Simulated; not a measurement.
# HSiGaCa, PBE: a self-consistent calculation at fixed positions

Program: an electronic-structure code (development build), plane waves with its own PAW datasets. The cell matches entry 4124017 of the Crystallography Open Database, at 0.995 times its volume per atom.

## Input

Lengths are in Å, energies in eV and positions fractional. Keys for the starting density, mixing and convergence are left out.

```yaml
crystal:
  lattice:
    - [4.083795, 0.0, 0.0]
    - [-2.041897, 3.536673, 0.0]
    - [0.0, 0.0, 4.754295]
  atoms:
    - { symbol: H, position: [0.6667, 0.3333, 0.925] }
    - { symbol: Si, position: [0.3333, 0.6667, 0.4337] }
    - { symbol: Ga, position: [0.6667, 0.3333, 0.5568] }
    - { symbol: Ca, position: [0.0, 0.0, 0.0] }
kpoints:
  mp_grid: { grid: [5, 5, 4], shift: [0.0, 0.0, 0.0] }
magnetization:
  spin_polarized: false
scf:
  occupations: { method: methfessel_paxton, width: 0.0108 }
  lower_state_search: "off"
hamiltonian:
  pseudopotentials: { kind: paw }
  xc: pbe
basis:
  ecutwfc: 420
```

## Result

- Free energy: -6253.0266 eV per cell, -1563.2566 eV per atom (its zero depends on the PAW datasets)
- Energy extrapolated to zero smearing: -6253.0266 eV per cell
- Valence electrons: 28
- k-points at the start of the run: 33
- Spin: not polarised

Electrons near each atom are the smooth valence density's integral over a sphere (radii in Å: H 0.66, Si 1.40, Ga 1.40, Ca 1.40). The spheres may overlap, only waves up to 11 Å⁻¹ are summed, and the values aren't ionic charges.

| Atom | Electrons |
|---|---|
| H 1 | 0.67 |
| Si 2 | 3.38 |
| Ga 3 | 12.29 |
| Ca 4 | 8.45 |

Long-wave Fourier components of the smooth valence density, as its integral over the cell times exp(-iG·r), in electrons:

| h k l | d, Å | Re | Im |
|---|---|---|---|
| 0 0 1 | 4.754 | -4.25 | 3.22 |
| 0 1 0 | 3.537 | 0.13 | -7.77 |
| 1 0 0 | 3.537 | 0.13 | 7.77 |
| 1 -1 0 | 3.537 | 0.12 | -7.76 |
| 0 1 1 | 2.838 | 12.8 | 4.41 |
| 0 1 -1 | 2.838 | 6.28 | 7.40 |
| 1 0 1 | 2.838 | 6.28 | -7.40 |
| 1 0 -1 | 2.838 | 12.8 | -4.41 |
| 1 -1 1 | 2.838 | 12.8 | 4.41 |
| 1 -1 -1 | 2.838 | 6.29 | 7.40 |
| 0 0 2 | 2.377 | 11.1 | -4.43 |
| 1 1 0 | 2.042 | 11.2 | 0.00 |
| 1 -2 0 | 2.042 | 11.2 | 0.00 |
| 2 -1 0 | 2.042 | 11.2 | 0.00 |

This state isn't known to be the ground state.
